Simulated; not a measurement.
# AsRh2, PBE: a self-consistent calculation at fixed positions

Program: an electronic-structure code (development build), plane waves with its own PAW datasets. The cell is a known structure type with other elements put in, then strained and with its atoms displaced. It was generated, and needn't be a real material.

## Input

Lengths are in Å, energies in eV and positions fractional. Keys for the starting density, mixing and convergence are left out.

```yaml
crystal:
  lattice:
    - [0.082512, 2.888857, 2.876572]
    - [2.926801, 0.022551, 2.936534]
    - [2.903033, 2.92505, 0.046319]
  atoms:
    - { symbol: As, position: [0.037002, 0.993337, 0.96596] }
    - { symbol: Rh, position: [0.242924, 0.228143, 0.276012] }
    - { symbol: Rh, position: [0.731169, 0.751765, 0.786171] }
kpoints:
  mp_grid: { grid: [6, 5, 5], shift: [0.0, 0.5, 0.5] }
magnetization:
  spin_polarized: false
scf:
  occupations: { method: fermi_dirac }
  lower_state_search: "off"
hamiltonian:
  pseudopotentials: { kind: paw }
  xc: pbe
basis:
  ecutwfc: 420
```

## Result

- Free energy: -17662.8775 eV per cell, -5887.6258 eV per atom (its zero depends on the PAW datasets)
- Energy extrapolated to zero smearing: -17662.8544 eV per cell
- Valence electrons: 49
- k-points at the start of the run: 76
- Spin: not polarised

Electrons near each atom are the smooth valence density's integral over a sphere (radii in Å: As 1.40, Rh 1.40). The spheres may overlap, only waves up to 11 Å⁻¹ are summed, and the values aren't ionic charges.

| Atom | Electrons |
|---|---|
| As 1 | 14.74 |
| Rh 2 | 16.42 |
| Rh 3 | 16.44 |

Long-wave Fourier components of the smooth valence density, as the integral over the cell of the density times exp(-iG·r), in electrons:

| h k l | d, Å | Re | Im |
|---|---|---|---|
| 1 1 1 | 3.389 | 9.12 | 0.33 |
| 0 1 0 | 3.353 | 12.4 | 0.56 |
| 0 0 1 | 3.316 | 11.1 | 2.10 |
| 1 0 0 | 3.261 | 9.35 | -2.49 |
| 1 0 1 | 2.895 | -10.8 | 2.19 |
| 1 1 0 | 2.882 | -10.9 | -4.88 |
| 0 1 1 | 2.872 | -10.9 | 5.22 |
| 1 2 1 | 2.073 | 21.3 | 0.65 |
| 1 1 2 | 2.060 | 20.6 | -1.66 |
| 0 1 -1 | 2.048 | 20.6 | 2.29 |
| 2 1 1 | 2.037 | 20.8 | -1.09 |
| 1 -1 0 | 2.018 | 20.4 | -1.70 |
| 1 0 -1 | 1.998 | 19.2 | 0.57 |
| 1 2 2 | 1.760 | 7.75 | 1.41 |

This state isn't known to be the ground state.
